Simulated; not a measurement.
# PrAg2Si2, r2SCAN: a self-consistent calculation at fixed positions

Program: an electronic-structure code (development build), plane waves with its own PAW datasets. The cell is strained, with displaced atoms. It was generated, and needn't be a real material.

## Input

Lengths are in Å, energies in eV and positions fractional. Keys for the starting density, mixing and convergence are left out.

```yaml
crystal:
  lattice:
    - [0.004914, 4.200563, -0.00499]
    - [4.223828, 0.004914, -0.016586]
    - [2.135284, 2.10903, -5.304666]
  atoms:
    - { symbol: Pr, position: [0.982008, 0.081931, 0.983919] }
    - { symbol: Ag, position: [0.713586, 0.244866, 0.508278] }
    - { symbol: Ag, position: [0.256062, 0.714918, 0.505827] }
    - { symbol: Si, position: [0.383105, 0.35249, 0.265051] }
    - { symbol: Si, position: [0.639002, 0.594865, 0.792546] }
kpoints:
  mp_grid: { grid: [5, 5, 4], shift: [0.5, 0.0, 0.0] }
magnetization:
  spin_polarized: false
scf:
  occupations: { method: fermi_dirac, width: 0.0637 }
  lower_state_search: standard
hamiltonian:
  pseudopotentials: { kind: paw }
  xc: r2scan
basis:
  ecutwfc: 500
```

## Result

- Free energy: -23434.5529 eV per cell, -4686.9106 eV per atom (its zero depends on the PAW datasets)
- Energy extrapolated to zero smearing: -23434.4737 eV per cell
- Valence electrons: 59
- k-points at the start of the run: 51
- Spin: not polarised

Electrons near each atom are the smooth valence density's integral over a sphere (radii in Å: Pr 1.40, Ag 1.40, Si 1.40). The spheres may overlap, only waves up to 11 Å⁻¹ are summed, and the values aren't ionic charges.

| Atom | Electrons |
|---|---|
| Pr 1 | 10.43 |
| Ag 2 | 18.41 |
| Ag 3 | 18.40 |
| Si 4 | 3.66 |
| Si 5 | 3.51 |

Long-wave Fourier components of the smooth valence density, as its integral over the cell times exp(-iG·r), in electrons:

| h k l | d, Å | Re | Im |
|---|---|---|---|
| 0 0 1 | 5.294 | -22.9 | 2.35 |
| 0 1 1 | 3.934 | 7.06 | -2.86 |
| 0 1 0 | 3.913 | 1.06 | -4.64 |
| 1 0 1 | 3.908 | 8.21 | 2.60 |
| 1 0 0 | 3.901 | 0.96 | 0.71 |
| 1 1 1 | 2.982 | -17.4 | -6.29 |
| 1 -1 0 | 2.975 | -18.1 | 3.45 |
| 0 1 2 | 2.719 | 2.88 | -1.75 |
| 1 0 2 | 2.705 | 2.46 | 1.12 |
| 1 0 -1 | 2.699 | 8.93 | 0.64 |
| 0 1 -1 | 2.698 | 6.65 | -2.07 |
| 0 0 2 | 2.647 | 25.8 | -0.52 |
| 1 1 2 | 2.606 | 26.9 | 2.09 |
| 1 -1 -1 | 2.598 | 25.6 | 2.47 |

This state isn't known to be the ground state.
